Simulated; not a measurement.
# Ca8Cl8F8, r2SCAN: a self-consistent calculation at fixed positions

Program: an electronic-structure code (development build), plane waves with its own PAW datasets. The cell is strained, with displaced atoms. It was generated, and needn't be a real material.

## Input

Lengths are in Å, energies in eV and positions fractional. Keys for the starting density, mixing and convergence are left out.

```yaml
crystal:
  lattice:
    - [7.720842, 0.004933, 0.027716]
    - [0.004933, 7.72059, 0.020343]
    - [3.884684, 0.020276, 6.822419]
  atoms:
    - { symbol: Ca, position: [0.998796, 0.140075, 0.203664] }
    - { symbol: Ca, position: [0.000333, 0.631142, 0.236877] }
    - { symbol: Ca, position: [0.499613, 0.136813, 0.195132] }
    - { symbol: Ca, position: [0.53676, 0.609337, 0.209017] }
    - { symbol: Ca, position: [0.473087, 0.401723, 0.796749] }
    - { symbol: Ca, position: [0.478337, 0.889466, 0.774604] }
    - { symbol: Ca, position: [0.980328, 0.397759, 0.78665] }
    - { symbol: Ca, position: [0.986367, 0.878875, 0.816568] }
    - { symbol: Cl, position: [0.297863, 0.12757, 0.650925] }
    - { symbol: Cl, position: [0.33185, 0.621045, 0.615046] }
    - { symbol: Cl, position: [0.809485, 0.125082, 0.673875] }
    - { symbol: Cl, position: [0.799212, 0.613482, 0.641005] }
    - { symbol: Cl, position: [0.179039, 0.35094, 0.389439] }
    - { symbol: Cl, position: [0.203606, 0.872255, 0.351809] }
    - { symbol: Cl, position: [0.709636, 0.392832, 0.340415] }
    - { symbol: Cl, position: [0.69375, 0.878152, 0.368651] }
    - { symbol: F, position: [0.350052, 0.144539, 0.995585] }
    - { symbol: F, position: [0.378012, 0.64285, 0.994668] }
    - { symbol: F, position: [0.899356, 0.116196, 0.004416] }
    - { symbol: F, position: [0.867576, 0.614957, 0.013068] }
    - { symbol: F, position: [0.136886, 0.363772, 0.015398] }
    - { symbol: F, position: [0.104783, 0.87206, 8.0e-05] }
    - { symbol: F, position: [0.60223, 0.379919, 0.008977] }
    - { symbol: F, position: [0.611463, 0.871332, 0.025219] }
kpoints:
  mp_grid: { grid: [3, 3, 3], shift: [0.5, 0.0, 0.5] }
magnetization:
  spin_polarized: false
scf:
  occupations: { method: fermi_dirac }
  lower_state_search: "off"
hamiltonian:
  pseudopotentials: { kind: paw }
  xc: r2scan
basis:
  ecutwfc: 500
```

## Result

- Free energy: -29778.3113 eV per cell, -1240.7630 eV per atom (its zero depends on the PAW datasets)
- Energy extrapolated to zero smearing: -29778.3113 eV per cell
- Valence electrons: 192
- k-points at the start of the run: 14
- Spin: not polarised

Electrons near each atom are the smooth valence density's integral over a sphere (radii in Å: Ca 1.40, Cl 1.28, F 0.96). The spheres may overlap, only waves up to 11 Å⁻¹ are summed, and the values aren't ionic charges.

| Atom | Electrons |
|---|---|
| Ca 1 | 8.60 |
| Ca 2 | 8.38 |
| Ca 3 | 8.40 |
| Ca 4 | 8.50 |
| Ca 5 | 8.46 |
| Ca 6 | 8.35 |
| Ca 7 | 8.39 |
| Ca 8 | 8.55 |
| Cl 9 | 6.31 |
| Cl 10 | 6.32 |
| Cl 11 | 6.29 |
| Cl 12 | 6.33 |
| Cl 13 | 6.32 |
| Cl 14 | 6.28 |
| Cl 15 | 6.35 |
| Cl 16 | 6.31 |
| F 17 | 6.76 |
| F 18 | 6.75 |
| F 19 | 6.79 |
| F 20 | 6.78 |
| F 21 | 6.77 |
| F 22 | 6.78 |
| F 23 | 6.78 |
| F 24 | 6.74 |

Long-wave Fourier components of the smooth valence density, as its integral over the cell times exp(-iG·r), in electrons:

| h k l | d, Å | Re | Im |
|---|---|---|---|
| 0 1 0 | 7.721 | -2.72 | -0.78 |
| 0 0 1 | 6.808 | 40.4 | -2.02 |
| 1 0 1 | 6.737 | 4.03 | -1.29 |
| 1 0 0 | 6.696 | 0.68 | -0.31 |
| 0 1 1 | 5.120 | 2.64 | -1.08 |
| 0 1 -1 | 5.093 | 2.30 | -3.35 |
| 1 1 1 | 5.085 | 2.39 | 3.04 |
| 1 -1 1 | 5.067 | 3.39 | -3.59 |
| 1 -1 0 | 5.062 | 7.32 | -1.59 |
| 1 1 0 | 5.055 | -1.27 | -5.83 |
| 1 0 2 | 3.925 | 2.75 | -0.86 |
| 1 0 -1 | 3.901 | -2.66 | 0.95 |
| 2 0 1 | 3.860 | 4.34 | 0.69 |
| 0 2 0 | 3.860 | 2.24 | -0.35 |

This state isn't known to be the ground state.
